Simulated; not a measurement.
# Pd4Sb4Te4, r2SCAN: a self-consistent calculation at fixed positions

Program: an electronic-structure code (development build), plane waves with its own PAW datasets. The cell is strained, with displaced atoms. It was generated, and needn't be a real material.

## Input

Lengths are in Å, energies in eV and positions fractional. Keys for the starting density, mixing and convergence are left out.

```yaml
crystal:
  lattice:
    - [6.655932, 0.06586, -0.022477]
    - [0.06586, 6.428402, -0.152088]
    - [-0.022477, -0.152088, 6.260376]
  atoms:
    - { symbol: Pd, position: [0.993955, 0.006018, 0.0024] }
    - { symbol: Pd, position: [0.495198, 0.000116, 0.490701] }
    - { symbol: Pd, position: [0.482377, 0.518941, 0.995241] }
    - { symbol: Pd, position: [0.002782, 0.499744, 0.497446] }
    - { symbol: Sb, position: [0.627897, 0.623594, 0.617696] }
    - { symbol: Sb, position: [0.880717, 0.361633, 0.114192] }
    - { symbol: Sb, position: [0.136314, 0.878905, 0.377469] }
    - { symbol: Sb, position: [0.356875, 0.132731, 0.890938] }
    - { symbol: Te, position: [0.382032, 0.388943, 0.386399] }
    - { symbol: Te, position: [0.115155, 0.624152, 0.86326] }
    - { symbol: Te, position: [0.861814, 0.138972, 0.637966] }
    - { symbol: Te, position: [0.625681, 0.879167, 0.136306] }
kpoints:
  mp_grid: { grid: [3, 3, 3], shift: [0.5, 0.5, 0.0] }
magnetization:
  spin_polarized: false
scf:
  occupations: { method: fermi_dirac }
  lower_state_search: "off"
hamiltonian:
  pseudopotentials: { kind: paw }
  xc: r2scan
basis:
  ecutwfc: 500
```

## Result

- Free energy: -81921.8831 eV per cell, -6826.8236 eV per atom (its zero depends on the PAW datasets)
- Energy extrapolated to zero smearing: -81921.8190 eV per cell
- Valence electrons: 196
- k-points at the start of the run: 14
- Spin: not polarised

Electrons near each atom are the smooth valence density's integral over a sphere (radii in Å: Pd 1.40, Sb 1.40, Te 1.40). The spheres may overlap, only waves up to 11 Å⁻¹ are summed, and the values aren't ionic charges.

| Atom | Electrons |
|---|---|
| Pd 1 | 17.64 |
| Pd 2 | 17.59 |
| Pd 3 | 17.47 |
| Pd 4 | 17.58 |
| Sb 5 | 13.18 |
| Sb 6 | 13.17 |
| Sb 7 | 13.10 |
| Sb 8 | 13.09 |
| Te 9 | 14.25 |
| Te 10 | 14.25 |
| Te 11 | 14.19 |
| Te 12 | 14.25 |

Long-wave Fourier components of the smooth valence density, as its integral over the cell times exp(-iG·r), in electrons:

| h k l | d, Å | Re | Im |
|---|---|---|---|
| 1 0 0 | 6.655 | 0.36 | -1.84 |
| 0 1 0 | 6.422 | -0.95 | -0.44 |
| 0 0 1 | 6.255 | -0.37 | -0.05 |
| 1 1 0 | 4.668 | 1.23 | -0.43 |
| 0 1 -1 | 4.592 | 1.23 | 3.60 |
| 1 -1 0 | 4.576 | -1.37 | 6.75 |
| 1 0 -1 | 4.572 | 3.97 | -5.45 |
| 1 0 1 | 4.544 | 2.80 | 4.03 |
| 0 1 1 | 4.377 | 4.12 | -4.35 |
| 1 1 -1 | 3.813 | 24.2 | -3.12 |
| 1 -1 1 | 3.747 | 26.3 | 3.82 |
| 1 1 1 | 3.673 | 21.9 | 1.63 |
| 1 -1 -1 | 3.642 | 24.0 | 4.74 |
| 2 0 0 | 3.327 | 47.2 | 3.80 |

This state isn't known to be the ground state.
